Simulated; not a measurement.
# Ag2Lu2, a composed functional: a self-consistent calculation at fixed positions

Program: an electronic-structure code (development build), plane waves with its own PAW datasets. The cell is a known structure type with other elements put in, at an estimated volume. It was generated, and needn't be a real material.

## Input

Lengths are in Å, energies in eV and positions fractional. Keys for the starting density, mixing and convergence are left out.

```yaml
crystal:
  lattice:
    - [4.034888, 0.0, 0.0]
    - [2.017444, -5.676534, 0.0]
    - [0.0, 0.0, -4.598586]
  atoms:
    - { symbol: Ag, position: [0.425, 0.15, 0.0] }
    - { symbol: Ag, position: [0.575, 0.85, 0.5] }
    - { symbol: Lu, position: [0.165, 0.67, 0.0] }
    - { symbol: Lu, position: [0.835, 0.33, 0.5] }
kpoints:
  mp_grid: { grid: [3, 2, 3], shift: [0, 0, 0] }
magnetization:
  spin_polarized: false
scf:
  occupations: { method: fermi_dirac, width: 0.0897 }
hamiltonian:
  pseudopotentials: { kind: paw }
  xc: { preset: r2scan0, exx: 0.076 }
basis:
  ecutwfc: 500
```

## Result

The hybrid ran on the mesh above. Its free energy and density were then corrected to a 5×3×4 mesh, by adding the change that an r2SCAN run showed between the two meshes.

- Free energy: -44692.5168 eV per cell, -11173.1292 eV per atom (its zero depends on the PAW datasets)
- Valence electrons: 88
- k-points at the start of the run: 8
- Spin: not polarised

Electrons near each atom are the smooth valence density's integral over a sphere (radii in Å: Ag 1.40, Lu 1.40). The spheres may overlap, only waves up to 11 Å⁻¹ are summed, and the values aren't ionic charges.

| Atom | Electrons |
|---|---|
| Ag 1 | 18.13 |
| Ag 2 | 18.13 |
| Lu 3 | 22.65 |
| Lu 4 | 22.65 |

Long-wave Fourier components of the smooth valence density, as the integral over the cell of the density times exp(-iG·r), in electrons:

| h k l | d, Å | Re | Im |
|---|---|---|---|
| 0 1 0 | 5.676 | -1.46 | 0.00 |
| 1 0 0 | 3.802 | -6.50 | 0.00 |
| 1 1 0 | 3.802 | -6.49 | 0.00 |
| 0 1 1 | 3.573 | 0.00 | 9.83 |
| 0 1 -1 | 3.573 | 0.00 | 9.83 |
| 1 0 1 | 2.930 | 0.00 | -40.3 |
| 1 0 -1 | 2.930 | 0.00 | -40.3 |
| 1 1 1 | 2.930 | 0.00 | 40.3 |
| 1 1 -1 | 2.930 | 0.00 | 40.3 |
| 0 2 0 | 2.838 | -25.3 | 0.00 |
| 1 2 0 | 2.760 | -36.2 | 0.00 |
| 1 -1 0 | 2.760 | -36.1 | 0.00 |
| 0 2 1 | 2.415 | 0.00 | -44.9 |
| 0 2 -1 | 2.415 | 0.00 | -44.9 |

This state isn't known to be the ground state.
